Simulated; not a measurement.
# I6PdRb2, PBE: a self-consistent calculation at fixed positions

Program: an electronic-structure code (development build), plane waves with its own PAW datasets. The cell is strained, with displaced atoms. It was generated, and needn't be a real material.

## Input

Lengths are in Å, energies in eV and positions fractional. Keys for the starting density, mixing and convergence are left out.

```yaml
crystal:
  lattice:
    - [0.068559, 5.739632, 5.598205]
    - [5.525338, 0.106359, 5.560406]
    - [5.61042, 5.786915, 0.021277]
  atoms:
    - { symbol: I, position: [0.771371, 0.255913, 0.229816] }
    - { symbol: I, position: [0.253073, 0.75506, 0.272183] }
    - { symbol: I, position: [0.215748, 0.755954, 0.805009] }
    - { symbol: I, position: [0.740371, 0.203247, 0.779896] }
    - { symbol: I, position: [0.263204, 0.232108, 0.778811] }
    - { symbol: I, position: [0.747192, 0.741843, 0.257364] }
    - { symbol: Pd, position: [0.009175, 0.987559, 0.957281] }
    - { symbol: Rb, position: [0.257006, 0.196104, 0.280301] }
    - { symbol: Rb, position: [0.779233, 0.737138, 0.702025] }
kpoints:
  mp_grid: { grid: [3, 3, 3], shift: [0.0, 0.0, 0.0] }
magnetization:
  spin_polarized: false
scf:
  occupations: { method: fermi_dirac, width: 0.1251 }
  lower_state_search: "off"
hamiltonian:
  pseudopotentials: { kind: paw }
  xc: pbe
basis:
  ecutwfc: 420
```

## Result

- Free energy: -58589.1054 eV per cell, -6509.9006 eV per atom (its zero depends on the PAW datasets)
- Energy extrapolated to zero smearing: -58588.9436 eV per cell
- Valence electrons: 138
- k-points at the start of the run: 14
- Spin: not polarised

Electrons near each atom are the smooth valence density's integral over a sphere (radii in Å: I 1.40, Pd 1.40, Rb 1.40). The spheres may overlap, only waves up to 11 Å⁻¹ are summed, and the values aren't ionic charges.

| Atom | Electrons |
|---|---|
| I 1 | 15.03 |
| I 2 | 15.03 |
| I 3 | 15.45 |
| I 4 | 15.09 |
| I 5 | 15.03 |
| I 6 | 15.04 |
| Pd 7 | 17.61 |
| Rb 8 | 7.44 |
| Rb 9 | 7.44 |

Long-wave Fourier components of the smooth valence density, as its integral over the cell times exp(-iG·r), in electrons:

| h k l | d, Å | Re | Im |
|---|---|---|---|
| 1 1 1 | 6.543 | 10.1 | 4.61 |
| 0 0 1 | 6.511 | 21.7 | 2.84 |
| 1 0 0 | 6.439 | 19.6 | -0.80 |
| 0 1 0 | 6.382 | 23.6 | 2.36 |
| 1 0 1 | 5.708 | 30.3 | 2.06 |
| 1 1 0 | 5.568 | 29.6 | 1.95 |
| 0 1 1 | 5.532 | 31.0 | 3.96 |
| 1 1 2 | 4.028 | -1.19 | 14.7 |
| 2 1 1 | 4.007 | 0.26 | 4.21 |
| 0 1 -1 | 3.965 | 0.14 | -11.2 |
| 1 0 -1 | 3.931 | 0.46 | -7.06 |
| 1 -1 0 | 3.919 | -0.29 | -7.33 |
| 1 2 1 | 3.918 | -2.95 | 14.6 |
| 2 1 2 | 3.460 | 11.7 | 5.69 |

This state isn't known to be the ground state.
